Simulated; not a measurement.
# PtCdN6C6, PBE: a self-consistent calculation at fixed positions

Program: an electronic-structure code (development build), plane waves with its own PAW datasets. The cell matches entry 4100925 of the Crystallography Open Database, at 1.000 times its volume per atom.

## Input

Lengths are in Å, energies in eV and positions fractional. Keys for the starting density, mixing and convergence are left out.

```yaml
crystal:
  lattice:
    - [0.0, 5.469, 5.469]
    - [5.469, 0.0, 5.469]
    - [5.469, 5.469, 0.0]
  atoms:
    - { symbol: Pt, position: [0.0, 0.0, 0.0] }
    - { symbol: Cd, position: [0.5, 0.5, 0.5] }
    - { symbol: "N", position: [0.714, 0.714, 0.286] }
    - { symbol: "N", position: [0.286, 0.286, 0.714] }
    - { symbol: "N", position: [0.286, 0.714, 0.714] }
    - { symbol: "N", position: [0.714, 0.286, 0.286] }
    - { symbol: "N", position: [0.714, 0.286, 0.714] }
    - { symbol: "N", position: [0.286, 0.714, 0.286] }
    - { symbol: C, position: [0.8145, 0.8145, 0.1855] }
    - { symbol: C, position: [0.1855, 0.1855, 0.8145] }
    - { symbol: C, position: [0.1855, 0.8145, 0.8145] }
    - { symbol: C, position: [0.8145, 0.1855, 0.1855] }
    - { symbol: C, position: [0.8145, 0.1855, 0.8145] }
    - { symbol: C, position: [0.1855, 0.8145, 0.1855] }
kpoints:
  mp_grid: { grid: [3, 3, 3], shift: [0.0, 0.0, 0.0] }
magnetization:
  spin_polarized: false
scf:
  occupations: { method: fermi_dirac, width: 0.049 }
  lower_state_search: "off"
hamiltonian:
  pseudopotentials: { kind: paw }
  xc: pbe
basis:
  ecutwfc: 420
```

## Result

- Free energy: -24580.9922 eV per cell, -1755.7852 eV per atom (its zero depends on the PAW datasets)
- Energy extrapolated to zero smearing: -24580.9922 eV per cell
- Valence electrons: 92
- k-points at the start of the run: 4
- Spin: not polarised

Electrons near each atom are the smooth valence density's integral over a sphere (radii in Å: Pt 1.40, Cd 1.40, N 1.02, C 1.06). The spheres may overlap, only waves up to 11 Å⁻¹ are summed, and the values aren't ionic charges.

| Atom | Electrons |
|---|---|
| Pt 1 | 17.72 |
| Cd 2 | 18.62 |
| N 3 | 5.46 |
| N 4 | 5.46 |
| N 5 | 5.46 |
| N 6 | 5.46 |
| N 7 | 5.46 |
| N 8 | 5.46 |
| C 9 | 4.91 |
| C 10 | 4.91 |
| C 11 | 4.91 |
| C 12 | 4.91 |
| C 13 | 4.91 |
| C 14 | 4.91 |

Long-wave Fourier components of the smooth valence density, as its integral over the cell times exp(-iG·r), in electrons:

| h k l | d, Å | Re | Im |
|---|---|---|---|
| 0 0 1 | 6.315 | -0.23 | 0.00 |
| 0 1 0 | 6.315 | -0.23 | 0.00 |
| 1 0 0 | 6.315 | -0.23 | 0.00 |
| 1 1 1 | 6.315 | -0.23 | 0.00 |
| 0 1 1 | 5.469 | 50.9 | 0.00 |
| 1 0 1 | 5.469 | 50.9 | 0.00 |
| 1 1 0 | 5.469 | 50.9 | 0.00 |
| 0 1 -1 | 3.867 | 19.9 | 0.00 |
| 1 0 -1 | 3.867 | 19.9 | 0.00 |
| 1 1 2 | 3.867 | 19.9 | 0.00 |
| 1 2 1 | 3.867 | 19.9 | 0.00 |
| 1 -1 0 | 3.867 | 19.9 | 0.00 |
| 2 1 1 | 3.867 | 19.9 | 0.00 |
| 0 1 2 | 3.298 | -2.04 | 0.00 |

This state isn't known to be the ground state.
